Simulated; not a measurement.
# K2Te, a composed functional: a self-consistent calculation at fixed positions

Program: an electronic-structure code (development build), plane waves with its own PAW datasets. The cell matches entry 1011377 of the Crystallography Open Database, at 1.032 times its volume per atom.

## Input

Lengths are in Å, energies in eV and positions fractional. Keys for the starting density, mixing and convergence are left out.

```yaml
crystal:
  lattice:
    - [0.0, 4.118756, 4.118756]
    - [4.118756, 0.0, 4.118756]
    - [4.118756, 4.118756, 0.0]
  atoms:
    - { symbol: K, position: [0.25, 0.25, 0.25] }
    - { symbol: K, position: [0.75, 0.75, 0.75] }
    - { symbol: Te, position: [0.0, 0.0, 0.0] }
kpoints:
  mp_grid: { grid: [2, 2, 2], shift: [0, 0, 0] }
magnetization:
  spin_polarized: false
scf:
  occupations: { method: methfessel_paxton, width: 0.0412 }
hamiltonian:
  pseudopotentials: { kind: paw }
  xc: { preset: r2scan0, exx: 0.38 }
basis:
  ecutwfc: 500
```

## Result

The hybrid ran on the mesh above. Its free energy and density were then corrected to a 4×4×4 mesh, by adding the change that an r2SCAN run showed between the two meshes.

- Free energy: -10083.3938 eV per cell, -3361.1313 eV per atom (its zero depends on the PAW datasets)
- Valence electrons: 34
- k-points at the start of the run: 3
- Spin: not polarised

Electrons near each atom are the smooth valence density's integral over a sphere (radii in Å: K 1.40, Te 1.40). The spheres may overlap, only waves up to 11 Å⁻¹ are summed, and the values aren't ionic charges.

| Atom | Electrons |
|---|---|
| K 1 | 7.82 |
| K 2 | 7.82 |
| Te 3 | 14.16 |

Long-wave Fourier components of the smooth valence density, as its integral over the cell times exp(-iG·r), in electrons:

| h k l | d, Å | Re | Im |
|---|---|---|---|
| 0 0 1 | 4.756 | 12.9 | 0.00 |
| 0 1 0 | 4.756 | 12.9 | 0.00 |
| 1 0 0 | 4.756 | 12.9 | 0.00 |
| 1 1 1 | 4.756 | 12.9 | 0.00 |
| 0 1 1 | 4.119 | -0.67 | 0.00 |
| 1 0 1 | 4.119 | -0.67 | 0.00 |
| 1 1 0 | 4.119 | -0.67 | 0.00 |
| 0 1 -1 | 2.912 | 18.9 | 0.00 |
| 1 0 -1 | 2.912 | 18.9 | 0.00 |
| 1 1 2 | 2.912 | 18.9 | 0.00 |
| 1 2 1 | 2.912 | 18.9 | 0.00 |
| 1 -1 0 | 2.912 | 18.9 | 0.00 |
| 2 1 1 | 2.912 | 18.9 | 0.00 |
| 0 1 2 | 2.484 | 7.64 | 0.00 |

This state isn't known to be the ground state.
